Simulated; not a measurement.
# Li8In8S15Se, r2SCAN: a self-consistent calculation at fixed positions

Program: an electronic-structure code (development build), plane waves with its own PAW datasets. The cell is a crystal's, with a point defect. It was generated, and needn't be a real material.

## Input

Lengths are in Å, energies in eV and positions fractional. Keys for the starting density, mixing and convergence are left out.

```yaml
crystal:
  lattice:
    - [12.461993, -0.174506, 0.372794]
    - [-0.092819, 7.122439, 0.06994]
    - [0.231772, 0.081751, 7.786567]
  atoms:
    - { symbol: Li, position: [0.294479, 0.07663, 0.372477] }
    - { symbol: Li, position: [0.788303, 0.088255, 0.396345] }
    - { symbol: Li, position: [0.283111, 0.59895, 0.109128] }
    - { symbol: Li, position: [0.788589, 0.595607, 0.113553] }
    - { symbol: Li, position: [0.043516, 0.914966, 0.62053] }
    - { symbol: Li, position: [0.532715, 0.906806, 0.599731] }
    - { symbol: Li, position: [0.028863, 0.38897, 0.89601] }
    - { symbol: Li, position: [0.536266, 0.404213, 0.875886] }
    - { symbol: In, position: [0.028827, 0.428837, 0.376696] }
    - { symbol: In, position: [0.528732, 0.409395, 0.374786] }
    - { symbol: In, position: [0.02483, 0.918443, 0.143895] }
    - { symbol: In, position: [0.530364, 0.931839, 0.121336] }
    - { symbol: In, position: [0.279719, 0.58691, 0.629069] }
    - { symbol: In, position: [0.777, 0.581347, 0.640405] }
    - { symbol: In, position: [0.274227, 0.072727, 0.877216] }
    - { symbol: In, position: [0.780524, 0.079525, 0.864517] }
    - { symbol: S, position: [0.097781, 0.591696, 0.122067] }
    - { symbol: S, position: [0.596611, 0.594268, 0.120886] }
    - { symbol: S, position: [0.099733, 0.071355, 0.351938] }
    - { symbol: Se, position: [0.587539, 0.107652, 0.379454] }
    - { symbol: S, position: [0.343609, 0.427245, 0.861537] }
    - { symbol: S, position: [0.85284, 0.429194, 0.881818] }
    - { symbol: S, position: [0.35109, 0.901491, 0.625609] }
    - { symbol: S, position: [0.852078, 0.911345, 0.642781] }
    - { symbol: S, position: [0.33749, 0.410585, 0.360639] }
    - { symbol: S, position: [0.845392, 0.416578, 0.373265] }
    - { symbol: S, position: [0.338679, 0.911484, 0.122746] }
    - { symbol: S, position: [0.836924, 0.91744, 0.121871] }
    - { symbol: S, position: [0.088362, 0.573816, 0.619373] }
    - { symbol: S, position: [0.592663, 0.587841, 0.636078] }
    - { symbol: S, position: [0.094449, 0.078197, 0.854007] }
    - { symbol: S, position: [0.585318, 0.073536, 0.870531] }
kpoints:
  mp_grid: { grid: [2, 3, 3], shift: [0.0, 0.5, 0.5] }
magnetization:
  spin_polarized: false
scf:
  occupations: { method: fermi_dirac, width: 0.0389 }
  lower_state_search: "off"
hamiltonian:
  pseudopotentials: { kind: paw }
  xc: r2scan
basis:
  ecutwfc: 500
```

## Result

- Free energy: -65633.2301 eV per cell, -2051.0384 eV per atom (its zero depends on the PAW datasets)
- Energy extrapolated to zero smearing: -65633.2301 eV per cell
- Valence electrons: 234
- k-points at the start of the run: 10
- Spin: not polarised

Electrons near each atom are the smooth valence density's integral over a sphere (radii in Å: Li 1.40, In 1.40, S 1.32, Se 1.40). The spheres may overlap, only waves up to 11 Å⁻¹ are summed, and the values aren't ionic charges.

| Atom | Electrons |
|---|---|
| Li 1 | 2.92 |
| Li 2 | 2.80 |
| Li 3 | 3.02 |
| Li 4 | 3.00 |
| Li 5 | 2.97 |
| Li 6 | 3.10 |
| Li 7 | 2.96 |
| Li 8 | 2.90 |
| In 9 | 11.68 |
| In 10 | 11.68 |
| In 11 | 11.69 |
| In 12 | 11.69 |
| In 13 | 11.66 |
| In 14 | 11.60 |
| In 15 | 11.60 |
| In 16 | 11.60 |
| S 17 | 5.44 |
| S 18 | 5.38 |
| S 19 | 5.49 |
| Se 20 | 15.37 |
| S 21 | 5.44 |
| S 22 | 5.42 |
| S 23 | 5.47 |
| S 24 | 5.50 |
| S 25 | 5.42 |
| S 26 | 5.48 |
| S 27 | 5.49 |
| S 28 | 5.47 |
| S 29 | 5.50 |
| S 30 | 5.47 |
| S 31 | 5.51 |
| S 32 | 5.53 |

Long-wave Fourier components of the smooth valence density, as its integral over the cell times exp(-iG·r), in electrons:

| h k l | d, Å | Re | Im |
|---|---|---|---|
| 1 0 0 | 12.442 | -7.96 | 4.52 |
| 0 0 1 | 7.775 | -6.32 | -5.23 |
| 0 1 0 | 7.119 | 8.40 | -3.95 |
| 1 0 1 | 6.779 | 7.46 | 1.90 |
| 1 0 -1 | 6.422 | 4.15 | -7.68 |
| 1 -1 0 | 6.255 | -11.4 | -3.31 |
| 2 0 0 | 6.221 | 5.35 | -7.90 |
| 1 1 0 | 6.106 | -3.09 | 9.70 |
| 0 1 1 | 5.308 | 27.4 | -0.53 |
| 0 1 -1 | 5.195 | 38.7 | 11.5 |
| 2 0 1 | 5.006 | -27.1 | -38.7 |
| 1 1 1 | 4.918 | 9.08 | -5.64 |
| 1 -1 1 | 4.901 | 3.80 | 8.70 |
| 1 -1 -1 | 4.847 | 11.5 | -5.58 |

This state isn't known to be the ground state.
